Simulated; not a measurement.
# In2Ag4Ce2, r2SCAN: a self-consistent calculation at fixed positions

Program: an electronic-structure code (development build), plane waves with its own PAW datasets. The cell is strained, with displaced atoms. It was generated, and needn't be a real material.

## Input

Lengths are in Å, energies in eV and positions fractional. Keys for the starting density, mixing and convergence are left out.

```yaml
crystal:
  lattice:
    - [-3.621773, -0.001837, 3.603199]
    - [3.613012, 0.007119, 3.594438]
    - [0.008956, 7.228912, 0.005282]
  atoms:
    - { symbol: In, position: [0.945988, 0.030943, 0.505438] }
    - { symbol: In, position: [0.506761, 0.54756, 0.978722] }
    - { symbol: Ag, position: [0.004943, 0.472592, 0.232314] }
    - { symbol: Ag, position: [0.495657, 0.997175, 0.764731] }
    - { symbol: Ag, position: [0.975472, 0.479658, 0.76676] }
    - { symbol: Ag, position: [0.507039, 0.044298, 0.252043] }
    - { symbol: Ce, position: [0.034369, 0.954715, 0.046584] }
    - { symbol: Ce, position: [0.562583, 0.450958, 0.516505] }
kpoints:
  mp_grid: { grid: [4, 4, 3], shift: [0.5, 0.5, 0.5] }
magnetization:
  spin_polarized: false
scf:
  occupations: { method: fermi_dirac }
  lower_state_search: standard
hamiltonian:
  pseudopotentials: { kind: paw }
  xc: r2scan
basis:
  ecutwfc: 500
```

## Result

- Free energy: -54819.3785 eV per cell, -6852.4223 eV per atom (its zero depends on the PAW datasets)
- Energy extrapolated to zero smearing: -54819.1468 eV per cell
- Valence electrons: 126
- k-points at the start of the run: 24
- Spin: not polarised

Electrons near each atom are the smooth valence density's integral over a sphere (radii in Å: In 1.40, Ag 1.40, Ce 1.40). The spheres may overlap, only waves up to 11 Å⁻¹ are summed, and the values aren't ionic charges.

| Atom | Electrons |
|---|---|
| In 1 | 11.50 |
| In 2 | 11.47 |
| Ag 3 | 18.15 |
| Ag 4 | 18.12 |
| Ag 5 | 18.13 |
| Ag 6 | 18.16 |
| Ce 7 | 9.34 |
| Ce 8 | 9.36 |

Long-wave Fourier components of the smooth valence density, as its integral over the cell times exp(-iG·r), in electrons:

| h k l | d, Å | Re | Im |
|---|---|---|---|
| 0 0 1 | 7.229 | 4.72 | 0.05 |
| 1 0 0 | 5.109 | -0.32 | 7.65 |
| 0 1 0 | 5.096 | 0.07 | -8.21 |
| 1 0 -1 | 4.173 | -0.96 | -3.05 |
| 0 1 1 | 4.171 | -12.1 | 5.14 |
| 1 0 1 | 4.171 | -6.17 | -10.5 |
| 0 1 -1 | 4.160 | -2.91 | 11.4 |
| 1 -1 0 | 3.617 | -30.6 | -1.04 |
| 0 0 2 | 3.614 | -28.1 | -0.02 |
| 1 1 0 | 3.599 | -26.7 | -3.85 |
| 1 -1 -1 | 3.238 | -1.94 | -0.62 |
| 1 -1 1 | 3.232 | -3.37 | -1.05 |
| 1 1 1 | 3.224 | 2.60 | -3.67 |
| 1 1 -1 | 3.220 | -11.6 | -3.89 |

This state isn't known to be the ground state.
